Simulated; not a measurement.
# Au8K4, a composed functional: a self-consistent calculation at fixed positions

Program: an electronic-structure code (development build), plane waves with its own PAW datasets. The cell is strained, with displaced atoms. It was generated, and needn't be a real material.

## Input

Lengths are in Å, energies in eV and positions fractional. Keys for the starting density, mixing and convergence are left out.

```yaml
crystal:
  lattice:
    - [2.835193, 4.962642, -0.044024]
    - [-2.858593, 4.976152, 0.066491]
    - [-0.192434, 0.022586, 9.916628]
  atoms:
    - { symbol: Au, position: [0.162558, 0.1668, 0.24817] }
    - { symbol: Au, position: [0.823963, 0.343754, 0.751985] }
    - { symbol: Au, position: [0.67277, 0.166296, 0.247661] }
    - { symbol: Au, position: [0.818073, 0.840124, 0.755732] }
    - { symbol: Au, position: [0.174076, 0.669346, 0.259198] }
    - { symbol: Au, position: [0.33709, 0.830611, 0.755393] }
    - { symbol: Au, position: [0.005233, 0.98659, 0.993053] }
    - { symbol: Au, position: [0.02384, 0.00692, 0.494705] }
    - { symbol: K, position: [0.329503, 0.328034, 0.936688] }
    - { symbol: K, position: [0.647659, 0.682895, 0.438471] }
    - { symbol: K, position: [0.32406, 0.327747, 0.5533] }
    - { symbol: K, position: [0.697806, 0.664273, 0.066834] }
kpoints:
  mp_grid: { grid: [4, 4, 2], shift: [0.0, 0.5, 0.5] }
magnetization:
  spin_polarized: false
scf:
  occupations: { method: fermi_dirac }
  lower_state_search: "off"
hamiltonian:
  pseudopotentials: { kind: paw }
  xc: { exchange: r2scan, correlation: pbesol }
basis:
  ecutwfc: 500
```

## Result

- Free energy: -111606.3699 eV per cell, -9300.5308 eV per atom (its zero depends on the PAW datasets)
- Energy extrapolated to zero smearing: -111606.3031 eV per cell
- Valence electrons: 188
- k-points at the start of the run: 16
- Spin: not polarised

Electrons near each atom are the smooth valence density's integral over a sphere (radii in Å: Au 1.40, K 1.40). The spheres may overlap, only waves up to 11 Å⁻¹ are summed, and the values aren't ionic charges.

| Atom | Electrons |
|---|---|
| Au 1 | 17.83 |
| Au 2 | 17.82 |
| Au 3 | 17.82 |
| Au 4 | 17.82 |
| Au 5 | 17.83 |
| Au 6 | 17.83 |
| Au 7 | 17.81 |
| Au 8 | 17.81 |
| K 9 | 7.88 |
| K 10 | 7.89 |
| K 11 | 7.88 |
| K 12 | 7.89 |

Long-wave Fourier components of the smooth valence density, as its integral over the cell times exp(-iG·r), in electrons:

| h k l | d, Å | Re | Im |
|---|---|---|---|
| 0 0 1 | 9.911 | 0.62 | -0.38 |
| 1 1 0 | 4.969 | 32.2 | -3.68 |
| 0 0 2 | 4.955 | -43.3 | 6.35 |
| 0 1 0 | 4.948 | 34.1 | 1.15 |
| 1 0 0 | 4.929 | 32.0 | -1.59 |
| 0 1 1 | 4.492 | -17.3 | 0.88 |
| 1 0 -1 | 4.469 | 20.1 | 6.16 |
| 1 1 1 | 4.450 | 16.7 | 1.62 |
| 1 1 -1 | 4.434 | -18.3 | 5.59 |
| 0 1 -1 | 4.365 | 18.1 | 1.73 |
| 1 0 1 | 4.359 | -17.2 | 1.59 |
| 0 1 2 | 3.566 | 3.08 | 1.80 |
| 1 0 -2 | 3.551 | 5.06 | -5.85 |
| 1 1 2 | 3.517 | 2.11 | 3.53 |

This state isn't known to be the ground state.
